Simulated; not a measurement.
# Os4Se8, BLYP: a self-consistent calculation at fixed positions

Program: an electronic-structure code (development build), plane waves with its own PAW datasets. The cell is a slab in vacuum. It was generated, and needn't be a real material.

## Input

Lengths are in Å, energies in eV and positions fractional. Keys for the starting density, mixing and convergence are left out.

```yaml
crystal:
  lattice:
    - [5.780394, 0.0, 0.0]
    - [0.020535, -5.801816, 0.0]
    - [0.0, 0.0, 16.795853]
  atoms:
    - { symbol: Os, position: [0.016663, 0.978903, 0.024629] }
    - { symbol: Os, position: [0.51506, 0.002387, 0.188097] }
    - { symbol: Os, position: [0.040442, 0.491601, 0.193602] }
    - { symbol: Os, position: [0.447289, 0.512808, 0.020309] }
    - { symbol: Se, position: [0.384621, 0.390598, 0.155467] }
    - { symbol: Se, position: [0.85958, 0.581298, 0.056976] }
    - { symbol: Se, position: [0.623579, 0.099139, 0.325911] }
    - { symbol: Se, position: [0.097651, 0.897012, 0.234876] }
    - { symbol: Se, position: [0.59157, 0.604755, 0.22665] }
    - { symbol: Se, position: [0.111029, 0.379639, 0.332414] }
    - { symbol: Se, position: [0.408359, 0.865125, 0.062869] }
    - { symbol: Se, position: [0.84829, 0.093292, 0.156471] }
kpoints:
  mp_grid: { grid: [3, 3, 1], shift: [0.0, 0.0, 0.0] }
magnetization:
  spin_polarized: false
scf:
  occupations: { method: methfessel_paxton, width: 0.013 }
  lower_state_search: "off"
hamiltonian:
  pseudopotentials: { kind: paw }
  xc: blyp
basis:
  ecutwfc: 420
```

## Result

- Free energy: -89467.2603 eV per cell, -7455.6050 eV per atom (its zero depends on the PAW datasets)
- Energy extrapolated to zero smearing: -89467.2601 eV per cell
- Valence electrons: 192
- k-points at the start of the run: 5
- Spin: not polarised

Electrons near each atom are the smooth valence density's integral over a sphere (radii in Å: Os 1.40, Se 1.40). The spheres may overlap, only waves up to 11 Å⁻¹ are summed, and the values aren't ionic charges.

| Atom | Electrons |
|---|---|
| Os 1 | 14.66 |
| Os 2 | 15.62 |
| Os 3 | 15.18 |
| Os 4 | 14.97 |
| Se 5 | 16.06 |
| Se 6 | 15.11 |
| Se 7 | 14.83 |
| Se 8 | 15.25 |
| Se 9 | 15.47 |
| Se 10 | 14.78 |
| Se 11 | 15.67 |
| Se 12 | 15.93 |

Long-wave Fourier components of the smooth valence density, as the integral over the cell of the density times exp(-iG·r), in electrons:

| h k l | d, Å | Re | Im |
|---|---|---|---|
| 0 0 1 | 16.796 | 77.9 | -130 |
| 0 0 2 | 8.398 | -28.4 | -58.5 |
| 0 1 0 | 5.802 | -0.88 | 1.98 |
| 1 0 0 | 5.780 | -4.49 | -2.14 |
| 0 0 3 | 5.599 | 2.96 | -2.02 |
| 0 1 1 | 5.484 | -9.40 | 18.3 |
| 0 1 -1 | 5.484 | 3.58 | 21.6 |
| 1 0 1 | 5.466 | -4.77 | 1.04 |
| 1 0 -1 | 5.466 | -5.39 | -4.73 |
| 0 1 2 | 4.773 | 10.9 | 15.8 |
| 0 1 -2 | 4.773 | -19.6 | 13.9 |
| 1 0 2 | 4.761 | 0.79 | 4.53 |
| 1 0 -2 | 4.761 | -1.36 | -9.10 |
| 0 0 4 | 4.199 | 17.4 | -8.52 |

This state isn't known to be the ground state.
